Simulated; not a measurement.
# Cs3F6Tb, a composed functional: a self-consistent calculation at fixed positions

Program: an electronic-structure code (development build), plane waves with its own PAW datasets. The cell is strained, with displaced atoms. It was generated, and needn't be a real material.

## Input

Lengths are in Å, energies in eV and positions fractional. Keys for the starting density, mixing and convergence are left out.

```yaml
crystal:
  lattice:
    - [-0.027072, 5.132599, 5.048795]
    - [5.078896, -0.085355, 5.107079]
    - [4.837429, 4.949416, 0.156111]
  atoms:
    - { symbol: Cs, position: [0.280751, 0.230549, 0.223954] }
    - { symbol: Cs, position: [0.736787, 0.755514, 0.725428] }
    - { symbol: Cs, position: [0.50994, 0.503215, 0.463161] }
    - { symbol: F, position: [0.839066, 0.193247, 0.187483] }
    - { symbol: F, position: [0.22588, 0.778165, 0.203546] }
    - { symbol: F, position: [0.238482, 0.780416, 0.775451] }
    - { symbol: F, position: [0.810374, 0.225106, 0.7977] }
    - { symbol: F, position: [0.199585, 0.200484, 0.821579] }
    - { symbol: F, position: [0.794161, 0.791101, 0.203134] }
    - { symbol: Tb, position: [0.006066, 0.957598, 0.041255] }
kpoints:
  mp_grid: { grid: [3, 3, 3], shift: [0.5, 0.5, 0.0] }
magnetization:
  spin_polarized: false
scf:
  occupations: { method: fermi_dirac }
  lower_state_search: standard
hamiltonian:
  pseudopotentials: { kind: paw }
  xc: { exchange: r2scan, correlation: pbe }
total_charge: -1
basis:
  ecutwfc: 500
```

## Result

- Free energy: -31871.8532 eV per cell, -3187.1853 eV per atom (its zero depends on the PAW datasets)
- Energy extrapolated to zero smearing: -31871.7714 eV per cell
- Valence electrons: 89
- k-points at the start of the run: 14
- Spin: not polarised

Electrons near each atom are the smooth valence density's integral over a sphere (radii in Å: Cs 1.40, F 0.96, Tb 1.40). The spheres may overlap, only waves up to 11 Å⁻¹ are summed, and the values aren't ionic charges.

| Atom | Electrons |
|---|---|
| Cs 1 | 6.70 |
| Cs 2 | 6.70 |
| Cs 3 | 6.74 |
| F 4 | 6.83 |
| F 5 | 6.83 |
| F 6 | 6.75 |
| F 7 | 6.74 |
| F 8 | 6.76 |
| F 9 | 6.85 |
| Tb 10 | 17.73 |

Long-wave Fourier components of the smooth valence density, as its integral over the cell times exp(-iG·r), in electrons:

| h k l | d, Å | Re | Im |
|---|---|---|---|
| 0 1 0 | 5.941 | 19.8 | 4.69 |
| 1 0 0 | 5.846 | 19.5 | -1.49 |
| 1 1 1 | 5.809 | 21.5 | -2.20 |
| 0 0 1 | 5.570 | 21.8 | -5.28 |
| 1 0 1 | 5.077 | 24.3 | -5.82 |
| 1 1 0 | 4.996 | 24.3 | -1.20 |
| 0 1 1 | 4.963 | 25.0 | -4.05 |
| 1 -1 0 | 3.649 | 16.4 | -0.63 |
| 1 2 1 | 3.600 | 15.2 | 3.15 |
| 2 1 1 | 3.599 | 16.8 | -0.83 |
| 0 1 -1 | 3.524 | 14.6 | 3.29 |
| 1 1 2 | 3.457 | 15.3 | -0.74 |
| 1 0 -1 | 3.446 | 16.8 | 1.34 |
| 2 0 1 | 3.103 | 7.86 | -3.90 |

This state isn't known to be the ground state.
